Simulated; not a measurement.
# Si2Se4Hg, PBEsol: a self-consistent calculation at fixed positions

Program: an electronic-structure code (development build), plane waves with its own PAW datasets. The cell is a known structure type with other elements put in, at an estimated volume. It was generated, and needn't be a real material.

## Input

Lengths are in Å, energies in eV and positions fractional. Keys for the starting density, mixing and convergence are left out.

```yaml
crystal:
  lattice:
    - [0.0, 5.718474, 0.0]
    - [5.718474, 0.0, 0.0]
    - [2.859237, 2.859237, -5.393277]
  atoms:
    - { symbol: Si, position: [0.75, 0.25, 0.5] }
    - { symbol: Se, position: [0.375, 0.375, 0.75] }
    - { symbol: Se, position: [0.625, 0.125, 0.25] }
    - { symbol: Se, position: [0.875, 0.875, 0.75] }
    - { symbol: Se, position: [0.125, 0.625, 0.25] }
    - { symbol: Si, position: [0.5, 0.5, 0.0] }
    - { symbol: Hg, position: [0.0, 0.0, 0.0] }
kpoints:
  mp_grid: { grid: [4, 4, 4], shift: [0.0, 0.0, 0.5] }
magnetization:
  spin_polarized: false
scf:
  occupations: { method: fermi_dirac }
  lower_state_search: "off"
hamiltonian:
  pseudopotentials: { kind: paw }
  xc: pbesol
basis:
  ecutwfc: 420
```

## Result

- Free energy: -36606.9670 eV per cell, -5229.5667 eV per atom (its zero depends on the PAW datasets)
- Energy extrapolated to zero smearing: -36606.8916 eV per cell
- Valence electrons: 92
- k-points at the start of the run: 12
- Spin: not polarised

Electrons near each atom are the smooth valence density's integral over a sphere (radii in Å: Si 1.40, Se 1.40, Hg 1.40). The spheres may overlap, only waves up to 11 Å⁻¹ are summed, and the values aren't ionic charges.

| Atom | Electrons |
|---|---|
| Si 1 | 3.24 |
| Se 2 | 15.13 |
| Se 3 | 15.13 |
| Se 4 | 15.13 |
| Se 5 | 15.13 |
| Si 6 | 3.26 |
| Hg 7 | 18.96 |

Long-wave Fourier components of the smooth valence density, as its integral over the cell times exp(-iG·r), in electrons:

| h k l | d, Å | Re | Im |
|---|---|---|---|
| 0 0 1 | 5.393 | 16.9 | 0.00 |
| 0 1 0 | 5.052 | 14.2 | -2.37 |
| 0 1 1 | 5.052 | 14.2 | 2.37 |
| 1 0 0 | 5.052 | 14.2 | 2.37 |
| 1 0 1 | 5.052 | 14.2 | -2.37 |
| 1 1 1 | 4.044 | 15.1 | 0.00 |
| 1 -1 0 | 4.044 | 15.1 | 0.00 |
| 1 1 0 | 3.235 | 15.7 | 45.6 |
| 1 1 2 | 3.235 | 15.7 | -45.6 |
| 1 -1 1 | 3.235 | 15.7 | 45.6 |
| 1 -1 -1 | 3.235 | 15.7 | -45.6 |
| 0 1 2 | 3.044 | 11.6 | -0.87 |
| 0 1 -1 | 3.044 | 11.6 | 0.87 |
| 1 0 2 | 3.044 | 11.6 | 0.87 |

This state isn't known to be the ground state.
